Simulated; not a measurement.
# NiF, PBE0: a self-consistent calculation at fixed positions

Program: an electronic-structure code (development build), plane waves with its own PAW datasets. The cell is a known structure type with other elements put in, then strained and with its atoms displaced. It was generated, and needn't be a real material.

## Input

Lengths are in Å, energies in eV and positions fractional. Keys for the starting density, mixing and convergence are left out.

```yaml
crystal:
  lattice:
    - [0.012977, 2.271556, 2.211]
    - [2.330486, -0.064433, 2.288411]
    - [2.288772, 2.307254, -0.02272]
  atoms:
    - { symbol: Ni, position: [0.976023, 0.040636, 0.960215] }
    - { symbol: F, position: [0.500234, 0.502387, 0.484485] }
kpoints:
  mp_grid: { grid: [4, 4, 4], shift: [0, 0, 0] }
magnetization:
  spin_polarized: false
scf:
  occupations: { method: fermi_dirac }
hamiltonian:
  pseudopotentials: { kind: paw }
  xc: pbe0
basis:
  ecutwfc: 420
```

## Result

The hybrid ran on the mesh above. Its free energy and density were then corrected to a 7×7×7 mesh, by adding the change that a PBE run showed between the two meshes.

- Free energy: -6643.7505 eV per cell, -3321.8752 eV per atom (its zero depends on the PAW datasets)
- Valence electrons: 25
- k-points at the start of the run: 36
- Spin: not polarised

Electrons near each atom are the smooth valence density's integral over a sphere (radii in Å: Ni 1.38, F 0.96). The spheres may overlap, only waves up to 11 Å⁻¹ are summed, and the values aren't ionic charges.

| Atom | Electrons |
|---|---|
| Ni 1 | 17.06 |
| F 2 | 6.68 |

Long-wave Fourier components of the smooth valence density, as its integral over the cell times exp(-iG·r), in electrons:

| h k l | d, Å | Re | Im |
|---|---|---|---|
| 0 1 0 | 2.721 | 7.44 | -3.21 |
| 0 0 1 | 2.655 | 7.40 | 2.69 |
| 1 1 1 | 2.621 | 7.62 | 1.44 |
| 1 0 0 | 2.600 | 7.56 | 1.91 |
| 1 0 1 | 2.320 | 15.4 | 5.06 |
| 0 1 1 | 2.303 | 16.3 | 0.31 |
| 1 1 0 | 2.259 | 16.2 | -1.31 |
| 0 1 -1 | 1.655 | 11.0 | -4.73 |
| 1 -1 0 | 1.644 | 11.1 | 3.50 |
| 1 2 1 | 1.632 | 11.9 | -0.78 |
| 1 1 2 | 1.625 | 11.0 | 3.87 |
| 1 0 -1 | 1.594 | 11.5 | -1.15 |
| 2 1 1 | 1.584 | 11.1 | 2.75 |
| 1 -1 1 | 1.419 | 3.49 | 4.23 |

A later search on this cell and these settings reached a state 125 meV per atom lower, so the state above isn't the ground state.
